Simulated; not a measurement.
# F2O2Cl2Pb4, a composed functional: a self-consistent calculation at fixed positions

Program: an electronic-structure code (development build), plane waves with its own PAW datasets. The cell matches entry 1529571 of the Crystallography Open Database, at 0.975 times its volume per atom.

## Input

Lengths are in Å, energies in eV and positions fractional. Keys for the starting density, mixing and convergence are left out.

```yaml
crystal:
  lattice:
    - [-5.703326, 0.0, 0.0]
    - [0.0, -5.678339, 0.0]
    - [0.0, 2.83917, 6.21733]
  atoms:
    - { symbol: F, position: [0.5, 0.25, 0.5] }
    - { symbol: F, position: [0.5, 0.75, 0.5] }
    - { symbol: O, position: [0.0, 0.25, 0.5] }
    - { symbol: O, position: [0.0, 0.75, 0.5] }
    - { symbol: Cl, position: [0.7773, 0.25, 0.0] }
    - { symbol: Cl, position: [0.2227, 0.75, 0.0] }
    - { symbol: Pb, position: [0.77954, 0.89651, 0.29302] }
    - { symbol: Pb, position: [0.22046, 0.39651, 0.29302] }
    - { symbol: Pb, position: [0.77954, 0.60349, 0.70698] }
    - { symbol: Pb, position: [0.22046, 0.10349, 0.70698] }
kpoints:
  mp_grid: { grid: [3, 4, 3], shift: [0.5, 0.0, 0.0] }
magnetization:
  spin_polarized: false
scf:
  occupations: { method: gaussian, width: 0.1269 }
  lower_state_search: "off"
hamiltonian:
  pseudopotentials: { kind: paw }
  xc: { exchange: r2scan, correlation: pbe }
basis:
  ecutwfc: 500
```

## Result

- Free energy: -52607.0506 eV per cell, -5260.7051 eV per atom (its zero depends on the PAW datasets)
- Energy extrapolated to zero smearing: -52607.0506 eV per cell
- Valence electrons: 96
- k-points at the start of the run: 14
- Spin: not polarised

Electrons near each atom are the smooth valence density's integral over a sphere (radii in Å: F 0.96, O 0.95, Cl 1.28, Pb 1.40). The spheres may overlap, only waves up to 11 Å⁻¹ are summed, and the values aren't ionic charges.

| Atom | Electrons |
|---|---|
| F 1 | 6.74 |
| F 2 | 6.74 |
| O 3 | 5.72 |
| O 4 | 5.72 |
| Cl 5 | 6.22 |
| Cl 6 | 6.22 |
| Pb 7 | 11.86 |
| Pb 8 | 11.86 |
| Pb 9 | 11.86 |
| Pb 10 | 11.86 |

Long-wave Fourier components of the smooth valence density, as its integral over the cell times exp(-iG·r), in electrons:

| h k l | d, Å | Re | Im |
|---|---|---|---|
| 0 0 1 | 6.217 | -24.9 | 0.00 |
| 1 0 0 | 5.703 | 8.35 | 0.00 |
| 1 0 1 | 4.203 | 1.66 | 0.00 |
| 1 0 -1 | 4.203 | 1.66 | 0.00 |
| 1 1 0 | 3.829 | -12.7 | 0.00 |
| 1 1 -1 | 3.829 | -12.7 | 0.00 |
| 1 -1 0 | 3.829 | 12.7 | 0.00 |
| 1 -1 1 | 3.829 | 12.7 | 0.00 |
| 0 0 2 | 3.109 | 1.35 | 0.00 |
| 1 1 1 | 2.887 | 32.7 | 0.00 |
| 1 1 -2 | 2.887 | 32.7 | 0.00 |
| 1 -1 2 | 2.887 | -32.7 | 0.00 |
| 1 -1 -1 | 2.887 | -32.7 | 0.00 |
| 2 0 0 | 2.852 | -13.2 | 0.00 |

This state isn't known to be the ground state.
